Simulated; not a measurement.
# Co2B2Ho, PBEsol: a self-consistent calculation at fixed positions

Program: an electronic-structure code (development build), plane waves with its own PAW datasets. The cell matches entry 1510996 of the Crystallography Open Database, at 1.045 times its volume per atom.

## Input

Lengths are in Å, energies in eV and positions fractional. Keys for the starting density, mixing and convergence are left out.

```yaml
crystal:
  lattice:
    - [0.0, 3.6045, 0.0]
    - [3.6045, 0.0, 0.0]
    - [1.80225, 1.80225, -4.694263]
  atoms:
    - { symbol: Co, position: [0.75, 0.25, 0.5] }
    - { symbol: Co, position: [0.25, 0.75, 0.5] }
    - { symbol: B, position: [0.375, 0.375, 0.25] }
    - { symbol: B, position: [0.625, 0.625, 0.75] }
    - { symbol: Ho, position: [0.0, 0.0, 0.0] }
kpoints:
  mp_grid: { grid: [5, 5, 4], shift: [0.0, 0.0, 0.0] }
magnetization:
  spin_polarized: false
scf:
  occupations: { method: fermi_dirac }
  lower_state_search: "off"
hamiltonian:
  pseudopotentials: { kind: paw }
  xc: pbesol
basis:
  ecutwfc: 420
```

## Result

- Free energy: -21699.1932 eV per cell, -4339.8386 eV per atom (its zero depends on the PAW datasets)
- Energy extrapolated to zero smearing: -21698.8272 eV per cell
- Valence electrons: 61
- k-points at the start of the run: 33
- Spin: not polarised

Electrons near each atom are the smooth valence density's integral over a sphere (radii in Å: Co 1.39, B 1.15, Ho 1.40). The spheres may overlap, only waves up to 11 Å⁻¹ are summed, and the values aren't ionic charges.

| Atom | Electrons |
|---|---|
| Co 1 | 17.12 |
| Co 2 | 17.12 |
| B 3 | 2.74 |
| B 4 | 2.74 |
| Ho 5 | 19.00 |

Long-wave Fourier components of the smooth valence density, as its integral over the cell times exp(-iG·r), in electrons:

| h k l | d, Å | Re | Im |
|---|---|---|---|
| 0 0 1 | 4.694 | -12.7 | 0.00 |
| 0 1 0 | 3.365 | 12.4 | 0.00 |
| 0 1 1 | 3.365 | 12.4 | 0.00 |
| 1 0 0 | 3.365 | 12.4 | 0.00 |
| 1 0 1 | 3.365 | 12.4 | 0.00 |
| 1 1 1 | 2.549 | -8.98 | 0.00 |
| 1 -1 0 | 2.549 | -8.98 | 0.00 |
| 0 1 2 | 2.363 | 12.3 | 0.00 |
| 0 1 -1 | 2.363 | 12.3 | 0.00 |
| 1 0 2 | 2.363 | 12.3 | 0.00 |
| 1 0 -1 | 2.363 | 12.3 | 0.00 |
| 0 0 2 | 2.347 | 31.0 | 0.00 |
| 1 1 0 | 2.240 | 31.4 | 0.00 |
| 1 1 2 | 2.240 | 31.4 | 0.00 |

This state isn't known to be the ground state.
